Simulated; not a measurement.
# RuCo3C, r2SCAN: a self-consistent calculation at fixed positions

Program: an electronic-structure code (development build), plane waves with its own PAW datasets. The cell is a known structure type with other elements put in, at an estimated volume. It was generated, and needn't be a real material.

## Input

Lengths are in Å, energies in eV and positions fractional. Keys for the starting density, mixing and convergence are left out.

```yaml
crystal:
  lattice:
    - [3.685214, 0.0, 0.0]
    - [0.0, 3.685214, 0.0]
    - [0.0, 0.0, 3.685214]
  atoms:
    - { symbol: Ru, position: [0.0, 0.0, 0.0] }
    - { symbol: Co, position: [0.0, 0.5, 0.5] }
    - { symbol: Co, position: [0.5, 0.0, 0.5] }
    - { symbol: Co, position: [0.5, 0.5, 0.0] }
    - { symbol: C, position: [0.5, 0.5, 0.5] }
kpoints:
  mp_grid: { grid: [5, 5, 5], shift: [0.0, 0.0, 0.0] }
magnetization:
  spin_polarized: false
scf:
  occupations: { method: fermi_dirac, width: 0.0516 }
  lower_state_search: "off"
hamiltonian:
  pseudopotentials: { kind: paw }
  xc: r2scan
basis:
  ecutwfc: 500
```

## Result

- Free energy: -21534.0933 eV per cell, -4306.8187 eV per atom (its zero depends on the PAW datasets)
- Energy extrapolated to zero smearing: -21534.0551 eV per cell
- Valence electrons: 71
- k-points at the start of the run: 10
- Spin: not polarised

Electrons near each atom are the smooth valence density's integral over a sphere (radii in Å: Ru 1.40, Co 1.39, C 1.06). The spheres may overlap, only waves up to 11 Å⁻¹ are summed, and the values aren't ionic charges.

| Atom | Electrons |
|---|---|
| Ru 1 | 15.25 |
| Co 2 | 17.70 |
| Co 3 | 17.70 |
| Co 4 | 17.70 |
| C 5 | 4.45 |

Long-wave Fourier components of the smooth valence density, as its integral over the cell times exp(-iG·r), in electrons:

| h k l | d, Å | Re | Im |
|---|---|---|---|
| 0 0 1 | 3.685 | -5.24 | 0.00 |
| 0 1 0 | 3.685 | -5.24 | 0.00 |
| 1 0 0 | 3.685 | -5.24 | 0.00 |
| 0 1 1 | 2.606 | -1.35 | 0.00 |
| 0 1 -1 | 2.606 | -1.35 | 0.00 |
| 1 0 1 | 2.606 | -1.35 | 0.00 |
| 1 0 -1 | 2.606 | -1.35 | 0.00 |
| 1 1 0 | 2.606 | -1.35 | 0.00 |
| 1 -1 0 | 2.606 | -1.35 | 0.00 |
| 1 1 1 | 2.128 | 35.1 | 0.00 |
| 1 1 -1 | 2.128 | 35.1 | 0.00 |
| 1 -1 1 | 2.128 | 35.1 | 0.00 |
| 1 -1 -1 | 2.128 | 35.1 | 0.00 |
| 0 0 2 | 1.843 | 32.6 | 0.00 |

This state isn't known to be the ground state.
